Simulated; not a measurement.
# C2H6, r2SCAN0: a self-consistent calculation at fixed positions

Program: an electronic-structure code (development build), plane waves with its own PAW datasets. The system is an isolated atom, molecule or cluster in a periodic box.

## Input

Lengths are in Å, energies in eV and positions fractional. Keys for the starting density, mixing and convergence are left out.

```yaml
crystal:
  lattice:
    - [12.313328, 0.0, 0.0]
    - [0.0, 12.836788, 0.0]
    - [0.0, 0.0, 12.54737]
  atoms:
    - { symbol: C, position: [0.511321051, 0.446359224, 0.523751346] }
    - { symbol: C, position: [0.481535622, 0.549015759, 0.478683737] }
    - { symbol: H, position: [0.450630691, 0.394503979, 0.502464095] }
    - { symbol: H, position: [0.58872499, 0.428103863, 0.467589548] }
    - { symbol: H, position: [0.527307998, 0.450307486, 0.596396372] }
    - { symbol: H, position: [0.41127501, 0.58515373, 0.52963554] }
    - { symbol: H, position: [0.450834731, 0.553825767, 0.403603628] }
    - { symbol: H, position: [0.544686626, 0.605496021, 0.483755835] }
kpoints:
  mp_grid: { grid: [1, 1, 1], shift: [0, 0, 0] }
magnetization:
  spin_polarized: false
scf:
  occupations: { method: fixed }
hamiltonian:
  pseudopotentials: { kind: paw }
  xc: r2scan0
basis:
  ecutwfc: 500
```

## Result

- Free energy: -599.3047 eV per cell, -74.9131 eV per atom (its zero depends on the PAW datasets)
- Valence electrons: 14
- k-points at the start of the run: 1
- Spin: not polarised

Electrons near each atom are the smooth valence density's integral over a sphere (radii in Å: C 1.06, H 0.66). The spheres may overlap, only waves up to 11 Å⁻¹ are summed, and the values aren't ionic charges.

| Atom | Electrons |
|---|---|
| C 1 | 4.82 |
| C 2 | 4.74 |
| H 3 | 0.96 |
| H 4 | 0.76 |
| H 5 | 1.11 |
| H 6 | 0.80 |
| H 7 | 0.98 |
| H 8 | 0.92 |

Long-wave Fourier components of the smooth valence density, as its integral over the cell times exp(-iG·r), in electrons:

| h k l | d, Å | Re | Im |
|---|---|---|---|
| 0 1 0 | 12.837 | -12.5 | -0.01 |
| 0 0 1 | 12.547 | -13.2 | -0.04 |
| 1 0 0 | 12.313 | -13.1 | -0.33 |
| 0 1 1 | 8.973 | 12.3 | 0.05 |
| 0 1 -1 | 8.973 | 11.1 | -0.02 |
| 1 1 0 | 8.886 | 12.2 | 0.31 |
| 1 -1 0 | 8.886 | 11.2 | 0.25 |
| 1 0 1 | 8.788 | 12.2 | 0.31 |
| 1 0 -1 | 8.788 | 12.5 | 0.28 |
| 1 1 1 | 7.252 | -11.9 | -0.31 |
| 1 1 -1 | 7.252 | -11.0 | -0.27 |
| 1 -1 1 | 7.252 | -9.82 | -0.22 |
| 1 -1 -1 | 7.252 | -11.2 | -0.23 |
| 0 2 0 | 6.418 | 8.56 | 0.04 |

This state isn't known to be the ground state.
